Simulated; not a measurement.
# Sb2LuHo9Ni4, PBE: a self-consistent calculation at fixed positions

Program: an electronic-structure code (development build), plane waves with its own PAW datasets. The cell is a crystal's, with a point defect. It was generated, and needn't be a real material.

## Input

Lengths are in Å, energies in eV and positions fractional. Keys for the starting density, mixing and convergence are left out.

```yaml
crystal:
  lattice:
    - [-0.076132, 7.741478, 0.052062]
    - [7.666738, -0.076132, -0.072242]
    - [3.858623, 3.787041, -6.835138]
  atoms:
    - { symbol: Sb, position: [0.256842, 0.259745, 0.509883] }
    - { symbol: Sb, position: [0.757437, 0.750245, 0.471988] }
    - { symbol: Lu, position: [0.811024, 0.334168, 0.689532] }
    - { symbol: Ho, position: [0.299882, 0.468598, 0.715202] }
    - { symbol: Ho, position: [0.502793, 0.990853, 0.722885] }
    - { symbol: Ho, position: [0.001602, 0.779859, 0.728016] }
    - { symbol: Ho, position: [0.693344, 0.496186, 0.30468] }
    - { symbol: Ho, position: [0.203113, 0.708749, 0.287877] }
    - { symbol: Ho, position: [0.010888, 0.210737, 0.297167] }
    - { symbol: Ho, position: [0.50616, 0.024515, 0.275274] }
    - { symbol: Ni, position: [0.844409, 0.383192, 0.009193] }
    - { symbol: Ni, position: [0.426273, 0.137804, 0.982503] }
    - { symbol: Ni, position: [0.132839, 0.643033, 0.995059] }
    - { symbol: Ni, position: [0.63935, 0.885903, 0.007718] }
    - { symbol: Ho, position: [0.034519, 0.994417, 0.977976] }
    - { symbol: Ho, position: [0.49668, 0.519562, 0.987209] }
kpoints:
  mp_grid: { grid: [3, 3, 3], shift: [0.0, 0.0, 0.5] }
magnetization:
  spin_polarized: false
scf:
  occupations: { method: fermi_dirac }
  lower_state_search: "off"
hamiltonian:
  pseudopotentials: { kind: paw }
  xc: pbe
basis:
  ecutwfc: 420
```

## Result

- Free energy: -152920.4639 eV per cell, -9557.5290 eV per atom (its zero depends on the PAW datasets)
- Energy extrapolated to zero smearing: -152917.3569 eV per cell
- Valence electrons: 316
- k-points at the start of the run: 14
- Spin: not polarised

Electrons near each atom are the smooth valence density's integral over a sphere (radii in Å: Sb 1.40, Lu 1.40, Ho 1.40, Ni 1.38). The spheres may overlap, only waves up to 11 Å⁻¹ are summed, and the values aren't ionic charges.

| Atom | Electrons |
|---|---|
| Sb 1 | 13.26 |
| Sb 2 | 13.25 |
| Lu 3 | 22.83 |
| Ho 4 | 18.98 |
| Ho 5 | 18.97 |
| Ho 6 | 18.99 |
| Ho 7 | 18.98 |
| Ho 8 | 18.97 |
| Ho 9 | 18.91 |
| Ho 10 | 18.98 |
| Ni 11 | 17.44 |
| Ni 12 | 17.58 |
| Ni 13 | 17.52 |
| Ni 14 | 17.48 |
| Ho 15 | 18.99 |
| Ho 16 | 18.97 |

Long-wave Fourier components of the smooth valence density, as its integral over the cell times exp(-iG·r), in electrons:

| h k l | d, Å | Re | Im |
|---|---|---|---|
| 0 0 1 | 6.824 | 41.3 | 7.31 |
| 1 0 0 | 6.771 | -4.00 | 4.90 |
| 0 1 1 | 6.736 | 12.4 | 5.36 |
| 1 0 1 | 6.695 | -5.80 | 0.67 |
| 0 1 0 | 6.631 | -8.16 | -4.02 |
| 1 -1 0 | 5.500 | -27.8 | -13.3 |
| 1 1 1 | 5.394 | -12.7 | 8.16 |
| 1 -1 -1 | 4.330 | -17.3 | -4.97 |
| 1 1 2 | 4.239 | -6.18 | 7.00 |
| 1 -1 1 | 4.236 | -9.33 | -4.25 |
| 1 1 0 | 4.223 | -7.10 | 1.75 |
| 1 0 -1 | 3.945 | -9.64 | -4.97 |
| 0 1 2 | 3.944 | -9.20 | 9.37 |
| 1 0 2 | 3.900 | 0.62 | 4.84 |

This state isn't known to be the ground state.
